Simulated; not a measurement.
# Br2, PBE: a self-consistent calculation at fixed positions

Program: an electronic-structure code (development build), plane waves with its own PAW datasets. The system is an isolated atom, molecule or cluster in a periodic box.

## Input

Lengths are in Å, energies in eV and positions fractional. Keys for the starting density, mixing and convergence are left out.

```yaml
crystal:
  lattice:
    - [10.719274, 0.0, 0.0]
    - [0.0, 8.795688, 0.0]
    - [0.0, 0.0, 10.024564]
  atoms:
    - { symbol: Br, position: [0.297171, 0.412071, 0.543736] }
    - { symbol: Br, position: [0.511631, 0.486775, 0.313463] }
kpoints:
  mp_grid: { grid: [1, 1, 1], shift: [0.0, 0.0, 0.0] }
magnetization:
  spin_polarized: false
scf:
  occupations: { method: fermi_dirac }
  lower_state_search: "off"
hamiltonian:
  pseudopotentials: { kind: paw }
  xc: pbe
basis:
  ecutwfc: 420
```

## Result

- Free energy: -5564.2772 eV per cell, -2782.1386 eV per atom (its zero depends on the PAW datasets)
- Energy extrapolated to zero smearing: -5564.1244 eV per cell
- Valence electrons: 14
- k-points at the start of the run: 1
- Spin: not polarised

Electrons near each atom are the smooth valence density's integral over a sphere (radii in Å: Br 1.40). The spheres may overlap, only waves up to 11 Å⁻¹ are summed, and the values aren't ionic charges.

| Atom | Electrons |
|---|---|
| Br 1 | 5.69 |
| Br 2 | 5.69 |

Long-wave Fourier components of the smooth valence density, as its integral over the cell times exp(-iG·r), in electrons:

| h k l | d, Å | Re | Im |
|---|---|---|---|
| 1 0 0 | 10.719 | -8.40 | -5.76 |
| 0 0 1 | 10.025 | -8.72 | -4.20 |
| 0 1 0 | 8.796 | -11.6 | -3.80 |
| 1 0 1 | 7.322 | 5.92 | 10.3 |
| 1 0 -1 | 7.322 | 2.12 | 0.33 |
| 1 1 0 | 6.800 | 4.37 | 5.72 |
| 1 -1 0 | 6.800 | 10.1 | 2.93 |
| 0 1 1 | 6.612 | 7.31 | 7.04 |
| 0 1 -1 | 6.612 | 6.61 | -0.87 |
| 1 1 1 | 5.627 | -2.11 | -10.2 |
| 1 1 -1 | 5.627 | 0.53 | 0.27 |
| 1 -1 1 | 5.627 | -7.60 | -6.82 |
| 1 -1 -1 | 5.627 | -4.25 | 0.71 |
| 2 0 0 | 5.360 | 0.86 | 2.21 |

This state isn't known to be the ground state.
